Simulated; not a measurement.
# S4FCu3, a composed functional: a self-consistent calculation at fixed positions

Program: an electronic-structure code (development build), plane waves with its own PAW datasets. The cell is a known structure type with other elements put in, then strained and with its atoms displaced. It was generated, and needn't be a real material.

## Input

Lengths are in Å, energies in eV and positions fractional. Keys for the starting density, mixing and convergence are left out.

```yaml
crystal:
  lattice:
    - [-3.167326, 3.233648, 3.448206]
    - [3.241468, -3.298179, 3.586879]
    - [3.251142, 3.381995, -3.512737]
  atoms:
    - { symbol: S, position: [0.333778, 0.274006, 0.320785] }
    - { symbol: S, position: [0.677449, 0.990352, 0.991201] }
    - { symbol: S, position: [0.004396, 0.047059, 0.669736] }
    - { symbol: S, position: [0.967793, 0.661584, 0.012059] }
    - { symbol: F, position: [0.998751, 0.008968, 0.008724] }
    - { symbol: Cu, position: [0.009054, 0.498534, 0.511462] }
    - { symbol: Cu, position: [0.523458, 0.011119, 0.502478] }
    - { symbol: Cu, position: [0.492152, 0.478905, 0.987083] }
kpoints:
  mp_grid: { grid: [4, 4, 4], shift: [0.5, 0.5, 0.5] }
magnetization:
  spin_polarized: false
scf:
  occupations: { method: methfessel_paxton, width: 0.2096 }
  lower_state_search: "off"
hamiltonian:
  pseudopotentials: { kind: paw }
  xc:
    exchange: { pbe: { weight: 1.0, kappa: 1.122, mu: 0.164 } }
    correlation: lyp
basis:
  ecutwfc: 420
```

## Result

- Free energy: -24178.1230 eV per cell, -3022.2654 eV per atom (its zero depends on the PAW datasets)
- Energy extrapolated to zero smearing: -24178.1236 eV per cell
- Valence electrons: 88
- k-points at the start of the run: 32
- Spin: not polarised

Electrons near each atom are the smooth valence density's integral over a sphere (radii in Å: S 1.32, F 0.96, Cu 1.40). The spheres may overlap, only waves up to 11 Å⁻¹ are summed, and the values aren't ionic charges.

| Atom | Electrons |
|---|---|
| S 1 | 5.28 |
| S 2 | 5.30 |
| S 3 | 5.10 |
| S 4 | 5.07 |
| F 5 | 6.81 |
| Cu 6 | 17.92 |
| Cu 7 | 18.13 |
| Cu 8 | 18.03 |

Long-wave Fourier components of the smooth valence density, as its integral over the cell times exp(-iG·r), in electrons:

| h k l | d, Å | Re | Im |
|---|---|---|---|
| 0 1 -1 | 4.865 | -8.09 | 3.17 |
| 0 1 0 | 4.823 | -5.19 | -5.54 |
| 1 0 0 | 4.772 | -6.12 | 1.64 |
| 1 0 -1 | 4.717 | -6.42 | -0.50 |
| 0 0 1 | 4.693 | -6.22 | 2.34 |
| 1 -1 0 | 4.573 | -5.83 | 0.90 |
| 1 1 -1 | 3.516 | 44.6 | -1.42 |
| 1 -1 1 | 3.307 | 43.8 | -3.39 |
| 1 -1 -1 | 3.245 | 47.5 | -2.75 |
| 0 2 -1 | 2.828 | -9.62 | -2.55 |
| 1 1 0 | 2.817 | -11.4 | 10.5 |
| 1 1 -2 | 2.811 | -9.86 | 7.96 |
| 2 0 -1 | 2.749 | -10.5 | 0.60 |
| 0 1 -2 | 2.749 | -10.2 | 3.25 |

This state isn't known to be the ground state.
